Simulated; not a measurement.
# WC, a composed functional: a self-consistent calculation at fixed positions

Program: an electronic-structure code (development build), plane waves with its own PAW datasets. The cell matches entry 2102268 of the Crystallography Open Database, at 0.976 times its volume per atom.

## Input

Lengths are in Å, energies in eV and positions fractional. Keys for the starting density, mixing and convergence are left out.

```yaml
crystal:
  lattice:
    - [2.87628616, 0.0, 0.0]
    - [-1.43814308, 2.49093941, 0.0]
    - [0.0, 0.0, 2.80892513]
  atoms:
    - { symbol: W, position: [0.0, 0.0, 0.0] }
    - { symbol: C, position: [0.66667, 0.33333, 0.5] }
kpoints:
  mp_grid: { grid: [7, 7, 6], shift: [0.0, 0.0, 0.0] }
magnetization:
  spin_polarized: false
scf:
  occupations: { method: fermi_dirac }
  lower_state_search: "off"
hamiltonian:
  pseudopotentials: { kind: paw }
  xc: { exchange: r2scan, correlation: pbe }
basis:
  ecutwfc: 500
```

## Result

- Free energy: -10647.4465 eV per cell, -5323.7232 eV per atom (its zero depends on the PAW datasets)
- Energy extrapolated to zero smearing: -10647.4408 eV per cell
- Valence electrons: 18
- k-points at the start of the run: 32
- Spin: not polarised

Electrons near each atom are the smooth valence density's integral over a sphere (radii in Å: W 1.40, C 1.06). The spheres may overlap, only waves up to 11 Å⁻¹ are summed, and the values aren't ionic charges.

| Atom | Electrons |
|---|---|
| W 1 | 13.09 |
| C 2 | 4.21 |

Long-wave Fourier components of the smooth valence density, as its integral over the cell times exp(-iG·r), in electrons:

| h k l | d, Å | Re | Im |
|---|---|---|---|
| 0 0 1 | 2.809 | 4.55 | 0.00 |
| 0 1 0 | 2.491 | 4.77 | -1.61 |
| 1 0 0 | 2.491 | 4.77 | 1.61 |
| 1 -1 0 | 2.491 | 4.77 | -1.61 |
| 0 1 1 | 1.864 | 3.83 | 0.92 |
| 0 1 -1 | 1.864 | 3.83 | 0.92 |
| 1 0 1 | 1.864 | 3.83 | -0.92 |
| 1 0 -1 | 1.864 | 3.83 | -0.92 |
| 1 -1 1 | 1.864 | 3.83 | 0.92 |
| 1 -1 -1 | 1.864 | 3.83 | 0.92 |
| 1 1 0 | 1.438 | 1.97 | 0.00 |
| 1 -2 0 | 1.438 | 1.97 | 0.00 |
| 2 -1 0 | 1.438 | 1.97 | 0.00 |
| 0 0 2 | 1.405 | 1.78 | 0.00 |

This state isn't known to be the ground state.
